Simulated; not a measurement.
# SnP, PBE: a self-consistent calculation at fixed positions

Program: an electronic-structure code (development build), plane waves with its own PAW datasets. The cell is a known structure type with other elements put in, then strained and with its atoms displaced. It was generated, and needn't be a real material.

## Input

Lengths are in Å, energies in eV and positions fractional. Keys for the starting density, mixing and convergence are left out.

```yaml
crystal:
  lattice:
    - [-0.101108, 2.845578, 2.865375]
    - [2.738534, -0.009795, 2.774063]
    - [2.79921, 2.814941, -0.070471]
  atoms:
    - { symbol: Sn, position: [0.057083, 0.0425, 0.064394] }
    - { symbol: P, position: [0.468796, 0.416527, 0.563033] }
kpoints:
  mp_grid: { grid: [5, 6, 5], shift: [0.5, 0.0, 0.0] }
magnetization:
  spin_polarized: false
scf:
  occupations: { method: fermi_dirac, width: 0.0537 }
  lower_state_search: "off"
hamiltonian:
  pseudopotentials: { kind: paw }
  xc: pbe
basis:
  ecutwfc: 420
```

## Result

- Free energy: -6779.1859 eV per cell, -3389.5930 eV per atom (its zero depends on the PAW datasets)
- Energy extrapolated to zero smearing: -6779.1799 eV per cell
- Valence electrons: 19
- k-points at the start of the run: 76
- Spin: not polarised

Electrons near each atom are the smooth valence density's integral over a sphere (radii in Å: Sn 1.40, P 1.39). The spheres may overlap, only waves up to 11 Å⁻¹ are summed, and the values aren't ionic charges.

| Atom | Electrons |
|---|---|
| Sn 1 | 12.32 |
| P 2 | 4.59 |

Long-wave Fourier components of the smooth valence density, as its integral over the cell times exp(-iG·r), in electrons:

| h k l | d, Å | Re | Im |
|---|---|---|---|
| 1 0 0 | 3.361 | 6.11 | -3.54 |
| 0 0 1 | 3.312 | 6.05 | -2.60 |
| 0 1 0 | 3.220 | 6.51 | -3.29 |
| 1 1 1 | 3.204 | 2.53 | -7.96 |
| 1 1 0 | 2.851 | 7.50 | -3.44 |
| 1 0 1 | 2.835 | 7.14 | -5.65 |
| 0 1 1 | 2.816 | 7.56 | -4.58 |
| 1 0 -1 | 2.063 | 5.71 | 0.47 |
| 2 1 1 | 2.017 | 1.19 | -5.04 |
| 1 -1 0 | 2.012 | 5.55 | -0.58 |
| 0 1 -1 | 2.004 | 5.33 | 0.94 |
| 1 1 2 | 1.984 | 0.95 | -5.17 |
| 1 2 1 | 1.949 | 1.46 | -4.72 |
| 2 1 0 | 1.750 | 2.39 | -3.52 |

This state isn't known to be the ground state.
